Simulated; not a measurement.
# Mg4Sb4S8, a composed functional: a self-consistent calculation at fixed positions

Program: an electronic-structure code (development build), plane waves with its own PAW datasets. The cell is a known structure type with other elements put in, then strained and with its atoms displaced. It was generated, and needn't be a real material.

## Input

Lengths are in Å, energies in eV and positions fractional. Keys for the starting density, mixing and convergence are left out.

```yaml
crystal:
  lattice:
    - [0.101693, 4.433577, 0.035057]
    - [6.359585, -2.068459, 0.023665]
    - [1.859204, -0.058992, -12.92704]
  atoms:
    - { symbol: Mg, position: [0.016057, 0.983843, 0.743891] }
    - { symbol: Mg, position: [0.987259, 0.010387, 0.245367] }
    - { symbol: Mg, position: [0.487639, 0.983525, 0.504843] }
    - { symbol: Mg, position: [0.526464, 0.991026, 0.006301] }
    - { symbol: Sb, position: [0.211286, 0.521754, 0.369187] }
    - { symbol: Sb, position: [0.703355, 0.483828, 0.134708] }
    - { symbol: Sb, position: [0.798311, 0.509047, 0.63222] }
    - { symbol: Sb, position: [0.288199, 0.534914, 0.88651] }
    - { symbol: S, position: [0.483032, 0.266275, 0.281355] }
    - { symbol: S, position: [0.198557, 0.722493, 0.220136] }
    - { symbol: S, position: [0.442448, 0.697432, 0.708311] }
    - { symbol: S, position: [0.763814, 0.260891, 0.807157] }
    - { symbol: S, position: [0.288908, 0.212239, 0.587321] }
    - { symbol: S, position: [0.028422, 0.798788, 0.916066] }
    - { symbol: S, position: [0.697569, 0.783991, 0.4107] }
    - { symbol: S, position: [0.937572, 0.261543, 0.082688] }
kpoints:
  mp_grid: { grid: [4, 3, 2], shift: [0.5, 0.5, 0.0] }
magnetization:
  spin_polarized: false
scf:
  occupations: { method: fermi_dirac }
  lower_state_search: "off"
hamiltonian:
  pseudopotentials: { kind: paw }
  xc: { exchange: b88, correlation: lyp }
basis:
  ecutwfc: 420
```

## Result

- Free energy: -40970.2087 eV per cell, -2560.6380 eV per atom (its zero depends on the PAW datasets)
- Energy extrapolated to zero smearing: -40970.0938 eV per cell
- Valence electrons: 148
- k-points at the start of the run: 12
- Spin: not polarised

Electrons near each atom are the smooth valence density's integral over a sphere (radii in Å: Mg 1.40, Sb 1.40, S 1.32). The spheres may overlap, only waves up to 11 Å⁻¹ are summed, and the values aren't ionic charges.

| Atom | Electrons |
|---|---|
| Mg 1 | 8.92 |
| Mg 2 | 9.00 |
| Mg 3 | 8.98 |
| Mg 4 | 8.80 |
| Sb 5 | 13.24 |
| Sb 6 | 13.38 |
| Sb 7 | 12.98 |
| Sb 8 | 13.06 |
| S 9 | 5.52 |
| S 10 | 5.59 |
| S 11 | 5.42 |
| S 12 | 5.30 |
| S 13 | 5.37 |
| S 14 | 5.41 |
| S 15 | 5.43 |
| S 16 | 5.56 |

Long-wave Fourier components of the smooth valence density, as its integral over the cell times exp(-iG·r), in electrons:

| h k l | d, Å | Re | Im |
|---|---|---|---|
| 0 0 1 | 12.938 | 1.48 | -1.70 |
| 0 0 2 | 6.469 | -9.78 | -1.45 |
| 0 1 0 | 6.346 | -15.7 | 5.18 |
| 0 1 1 | 6.032 | -4.49 | -0.56 |
| 0 1 -1 | 5.413 | 1.70 | -3.58 |
| 0 1 2 | 4.875 | -6.05 | 0.95 |
| 0 0 3 | 4.312 | 2.70 | 4.73 |
| 0 1 -2 | 4.249 | 15.6 | 0.92 |
| 1 0 0 | 4.246 | -0.48 | -0.70 |
| 1 -1 0 | 4.121 | -5.87 | 0.63 |
| 1 0 1 | 4.071 | 1.71 | 4.01 |
| 1 0 -1 | 3.998 | 2.60 | 2.11 |
| 1 -1 -1 | 3.995 | -3.18 | 2.31 |
| 1 -1 1 | 3.862 | -1.95 | 2.14 |

This state isn't known to be the ground state.
